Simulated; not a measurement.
# O2Cr2Se, HSE06: a self-consistent calculation at fixed positions

Program: an electronic-structure code (development build), plane waves with its own PAW datasets. The cell is a known structure type with other elements put in, then strained and with its atoms displaced. It was generated, and needn't be a real material.

## Input

Lengths are in Å, energies in eV and positions fractional. Keys for the starting density, mixing and convergence are left out.

```yaml
crystal:
  lattice:
    - [3.378267, 0.025795, 0.030733]
    - [-1.666794, 2.969861, -0.033439]
    - [0.05465, -0.037109, 5.997633]
  atoms:
    - { symbol: O, position: [0.253865, 0.563018, 0.621165], spin: 0.0 }
    - { symbol: O, position: [0.624469, 0.309703, 0.366315], spin: 0.0 }
    - { symbol: Cr, position: [0.283378, 0.630159, 0.251468], spin: 3.0 }
    - { symbol: Cr, position: [0.599321, 0.338469, 0.758359], spin: -3.0 }
    - { symbol: Se, position: [0.00815, 0.108931, 0.002605], spin: 0.0 }
kpoints:
  mp_grid: { grid: [6, 6, 3], shift: [0, 0, 0] }
magnetization:
  spin_polarized: true
scf:
  occupations: { method: fermi_dirac }
hamiltonian:
  pseudopotentials: { kind: paw }
  xc: hse06
basis:
  ecutwfc: 420
```

## Result

- Free energy: -13357.5698 eV per cell, -2671.5140 eV per atom (its zero depends on the PAW datasets)
- Energy extrapolated to zero smearing: -13357.5698 eV per cell
- Valence electrons: 56
- k-points at the start of the run: 56
- Spin: collinear
- Total spin moment of the cell: about 0.0 μB

Electrons near each atom are the smooth valence density's integral over a sphere (radii in Å: O 0.95, Cr 1.40, Se 1.40). The spheres may overlap, only waves up to 11 Å⁻¹ are summed, and the values aren't ionic charges. The spin moments are the program's own, from other spheres that don't overlap.

| Atom | Electrons | Spin moment, μB |
|---|---|---|
| O 1 | 5.70 | 0.02 |
| O 2 | 5.68 | -0.04 |
| Cr 3 | 13.61 | 2.51 |
| Cr 4 | 13.59 | -2.35 |
| Se 5 | 15.68 | 0.00 |

Long-wave Fourier components of the smooth valence density, as its integral over the cell times exp(-iG·r), in electrons:

| h k l | d, Å | Re | Im |
|---|---|---|---|
| 0 0 1 | 5.997 | 7.00 | -0.56 |
| 0 0 2 | 2.998 | -7.78 | 0.77 |
| 0 1 0 | 2.982 | -8.61 | -10.5 |
| 1 0 0 | 2.958 | -1.86 | -5.56 |
| 1 -1 0 | 2.920 | -0.56 | 4.84 |
| 0 1 -1 | 2.684 | 1.98 | -5.23 |
| 1 0 1 | 2.664 | 3.39 | -2.40 |
| 0 1 1 | 2.657 | 20.7 | -5.70 |
| 1 -1 1 | 2.648 | 20.3 | 9.47 |
| 1 0 -1 | 2.643 | 19.9 | 4.02 |
| 1 -1 -1 | 2.603 | 0.08 | 0.82 |
| 0 1 -2 | 2.128 | 10.3 | -5.27 |
| 1 0 2 | 2.116 | 9.75 | -1.19 |
| 1 -1 2 | 2.115 | 18.1 | 6.02 |

This state isn't known to be the ground state. A hybrid can settle in a wrong state on a partly filled d or f shell, so these values are doubtful.
